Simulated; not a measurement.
# LaBAlRu2, ωPBEh: a self-consistent calculation at fixed positions

Program: an electronic-structure code (development build), plane waves with its own PAW datasets. The cell is a crystal's, with a point defect. It was generated, and needn't be a real material.

## Input

Lengths are in Å, energies in eV and positions fractional. Keys for the starting density, mixing and convergence are left out.

```yaml
crystal:
  lattice:
    - [4.125017, 0.023235, 0.053499]
    - [0.023235, 4.126986, 0.067195]
    - [0.071933, 0.090349, 5.833452]
  atoms:
    - { symbol: La, position: [0.978008, 0.017281, 0.490538] }
    - { symbol: B, position: [0.00741, 0.985179, 0.988959] }
    - { symbol: Al, position: [0.518019, 0.49153, 0.246283] }
    - { symbol: Ru, position: [0.969257, 0.46688, 0.005822], spin: 2.0 }
    - { symbol: Ru, position: [0.498044, 0.982771, 0.997597], spin: 2.0 }
kpoints:
  mp_grid: { grid: [5, 4, 3], shift: [0, 0, 0] }
magnetization:
  spin_polarized: true
scf:
  occupations: { method: fermi_dirac }
hamiltonian:
  pseudopotentials: { kind: paw }
  xc: wpbeh
basis:
  ecutwfc: 420
```

## Result

- Free energy: -18701.8491 eV per cell, -3740.3698 eV per atom (its zero depends on the PAW datasets)
- Energy extrapolated to zero smearing: -18701.8125 eV per cell
- Valence electrons: 49
- k-points at the start of the run: 31
- Spin: collinear, with every site's spin moment under 0.01 μB

Electrons near each atom are the smooth valence density's integral over a sphere (radii in Å: La 1.40, B 1.15, Al 1.40, Ru 1.40). The spheres may overlap, only waves up to 11 Å⁻¹ are summed, and the values aren't ionic charges.

| Atom | Electrons |
|---|---|
| La 1 | 8.10 |
| B 2 | 3.28 |
| Al 3 | 2.51 |
| Ru 4 | 15.43 |
| Ru 5 | 15.38 |

Long-wave Fourier components of the smooth valence density, as its integral over the cell times exp(-iG·r), in electrons:

| h k l | d, Å | Re | Im |
|---|---|---|---|
| 0 0 1 | 5.830 | 22.4 | -2.63 |
| 0 1 0 | 4.125 | 6.85 | -1.77 |
| 1 0 0 | 4.124 | 6.42 | 3.08 |
| 0 1 1 | 3.419 | -3.21 | 0.75 |
| 1 0 1 | 3.407 | -3.08 | 1.22 |
| 1 0 -1 | 3.328 | -3.45 | 1.21 |
| 0 1 -1 | 3.318 | -2.65 | -1.46 |
| 1 1 0 | 2.932 | -12.4 | -4.78 |
| 0 0 2 | 2.915 | 23.1 | 0.11 |
| 1 -1 0 | 2.901 | -13.2 | 1.69 |
| 1 1 1 | 2.663 | -18.6 | -4.49 |
| 1 -1 -1 | 2.602 | -18.5 | -0.03 |
| 1 -1 1 | 2.592 | -18.4 | 0.15 |
| 1 1 -1 | 2.578 | -17.5 | -4.37 |

This state isn't known to be the ground state.
